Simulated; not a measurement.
# S4Li2Nb2, PBEsol +U: a self-consistent calculation at fixed positions

Program: an electronic-structure code (development build), plane waves with its own PAW datasets. The cell matches entry 1538423 of the Crystallography Open Database, at 1.037 times its volume per atom.

## Input

Lengths are in Å, energies in eV and positions fractional. Keys for the starting density, mixing and convergence are left out.

```yaml
crystal:
  lattice:
    - [1.685882, 2.920033, 0.0]
    - [-1.685882, 2.920033, 0.0]
    - [0.0, 0.0, 13.057867]
  atoms:
    - { symbol: S, position: [0.3333, 0.3334, 0.128] }
    - { symbol: S, position: [0.6666, 0.6667, 0.628] }
    - { symbol: S, position: [0.3333, 0.3334, 0.372] }
    - { symbol: S, position: [0.6667, 0.6667, 0.872] }
    - { symbol: Li, position: [0.0, 0.0, 0.0] }
    - { symbol: Li, position: [0.0, 0.0, 0.5] }
    - { symbol: Nb, position: [0.0, 0.0, 0.25], spin: 1, spin_axis: [-0.42472, -0.29602, 0.85556] }
    - { symbol: Nb, position: [0.0, 0.0, 0.75], spin: 1, spin_axis: [-0.84584, 0.33881, -0.41202] }
kpoints:
  mp_grid: { grid: [6, 6, 2], shift: [0.0, 0.0, 0.0] }
magnetization:
  noncollinear: true
  spin_orbit: false
scf:
  occupations: { method: methfessel_paxton, width: 0.0244 }
hamiltonian:
  pseudopotentials: { kind: paw }
  xc: pbesol
  hubbard:
    projectors: all-electron-ortho-atomic
    sites: [{ species: Nb, l: d, u_eff: 2.83 }]
basis:
  ecutwfc: 420
```

## Result

- Free energy: -12940.9433 eV per cell, -1617.6179 eV per atom (its zero depends on the PAW datasets)
- Energy extrapolated to zero smearing: -12940.9433 eV per cell
- Valence electrons: 56
- k-points at the start of the run: 72
- Spin: spinor wavefunctions, with every site's spin moment under 0.01 μB

Electrons near each atom are the smooth valence density's integral over a sphere (radii in Å: S 1.32, Li 1.40, Nb 1.40). The spheres may overlap, only waves up to 11 Å⁻¹ are summed, and the values aren't ionic charges.

| Atom | Electrons |
|---|---|
| S 1 | 5.50 |
| S 2 | 5.50 |
| S 3 | 5.50 |
| S 4 | 5.50 |
| Li 5 | 2.83 |
| Li 6 | 2.83 |
| Nb 7 | 11.40 |
| Nb 8 | 11.40 |

Eigenvalues of the Hubbard occupation matrices (spin and orbital together):

- Nb 7 4d: 0.34 0.34 0.34 0.34 0.44 0.44 0.44 0.44 0.56 0.56
- Nb 8 4d: 0.34 0.34 0.34 0.34 0.44 0.44 0.44 0.44 0.56 0.56

Long-wave Fourier components of the smooth valence density, as its integral over the cell times exp(-iG·r), in electrons:

| h k l | d, Å | Re | Im |
|---|---|---|---|
| 0 0 2 | 6.529 | -17.8 | 0.00 |
| 0 0 4 | 3.264 | 6.53 | 0.00 |
| 0 1 0 | 2.920 | 11.7 | 0.00 |
| 1 0 0 | 2.920 | 11.7 | 0.00 |
| 1 1 0 | 2.920 | 11.7 | 0.00 |
| 0 1 1 | 2.850 | -5.94 | 0.00 |
| 0 1 -1 | 2.850 | 5.94 | 0.00 |
| 1 0 1 | 2.850 | -5.94 | 0.00 |
| 1 0 -1 | 2.850 | 5.95 | 0.00 |
| 1 1 1 | 2.850 | 5.94 | 0.00 |
| 1 1 -1 | 2.850 | -5.95 | 0.00 |
| 0 1 2 | 2.666 | -8.03 | 0.00 |
| 0 1 -2 | 2.666 | -8.03 | 0.00 |
| 1 0 2 | 2.666 | -8.04 | 0.00 |

This state isn't known to be the ground state.
